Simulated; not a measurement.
# As2Mn2O7C, PBEsol with spin-orbit coupling: a self-consistent calculation at fixed positions

Program: an electronic-structure code (development build), plane waves with its own PAW datasets. The cell is a crystal's, with a point defect. It was generated, and needn't be a real material.

## Input

Lengths are in Å, energies in eV and positions fractional. Keys for the starting density, mixing and convergence are left out.

```yaml
crystal:
  lattice:
    - [3.434254, 4.46176, -0.022378]
    - [3.397825, -4.433696, -0.011821]
    - [1.094556, 0.010044, -4.75305]
  atoms:
    - { symbol: As, position: [0.794217, 0.784112, 0.368765] }
    - { symbol: As, position: [0.235992, 0.225807, 0.554809] }
    - { symbol: Mn, position: [0.705003, 0.243604, 0.00317] }
    - { symbol: Mn, position: [0.297342, 0.69683, 0.002016] }
    - { symbol: O, position: [0.611071, 0.615585, 0.679076] }
    - { symbol: O, position: [0.419486, 0.407386, 0.282243] }
    - { symbol: O, position: [0.017504, 0.007233, 0.49513] }
    - { symbol: O, position: [0.612087, 0.945085, 0.240111] }
    - { symbol: O, position: [0.058087, 0.393458, 0.818591] }
    - { symbol: O, position: [0.359616, 0.066074, 0.813872] }
    - { symbol: O, position: [0.92846, 0.61366, 0.247921] }
    - { symbol: C, position: [0.064714, 0.146352, 0.086157] }
kpoints:
  mp_grid: { grid: [4, 4, 4], shift: [0.0, 0.0, 0.0] }
magnetization:
  noncollinear: true
  spin_orbit: true
scf:
  occupations: { method: fermi_dirac }
hamiltonian:
  pseudopotentials: { kind: paw_fr }
  xc: pbesol
basis:
  ecutwfc: 420
```

## Result

- Free energy: -21516.8516 eV per cell, -1793.0710 eV per atom (its zero depends on the PAW datasets)
- Energy extrapolated to zero smearing: -21516.5736 eV per cell
- Valence electrons: 106
- k-points at the start of the run: 36
- Spin: spinor wavefunctions, with every site's spin moment under 0.01 μB

Electrons near each atom are the smooth valence density's integral over a sphere (radii in Å: As 1.40, Mn 1.40, O 0.95, C 1.06). The spheres may overlap, only waves up to 11 Å⁻¹ are summed, and the values aren't ionic charges.

| Atom | Electrons |
|---|---|
| As 1 | 17.58 |
| As 2 | 16.69 |
| Mn 3 | 14.68 |
| Mn 4 | 14.08 |
| O 5 | 5.69 |
| O 6 | 5.81 |
| O 7 | 6.02 |
| O 8 | 5.84 |
| O 9 | 5.59 |
| O 10 | 5.66 |
| O 11 | 6.00 |
| C 12 | 3.36 |

Long-wave Fourier components of the smooth valence density, as its integral over the cell times exp(-iG·r), in electrons:

| h k l | d, Å | Re | Im |
|---|---|---|---|
| 1 0 0 | 5.345 | -1.02 | -1.57 |
| 0 1 0 | 5.307 | 1.35 | -3.16 |
| 0 0 1 | 4.747 | 4.09 | -8.33 |
| 1 -1 0 | 4.448 | 11.4 | 2.88 |
| 1 0 1 | 3.930 | 7.23 | -2.08 |
| 0 1 1 | 3.909 | 7.29 | -3.83 |
| 1 1 0 | 3.325 | -7.38 | 2.13 |
| 1 0 -1 | 3.262 | -23.9 | 1.75 |
| 0 1 -1 | 3.257 | -19.9 | -0.37 |
| 1 -1 1 | 3.249 | -43.0 | 1.89 |
| 1 -1 -1 | 3.242 | -43.3 | 10.7 |
| 1 1 1 | 3.075 | 44.1 | 3.53 |
| 2 -1 0 | 2.716 | 11.3 | -3.76 |
| 1 -2 0 | 2.701 | 9.37 | -2.57 |

A later search on this cell and these settings reached a lower state, so the state above isn't the ground state.
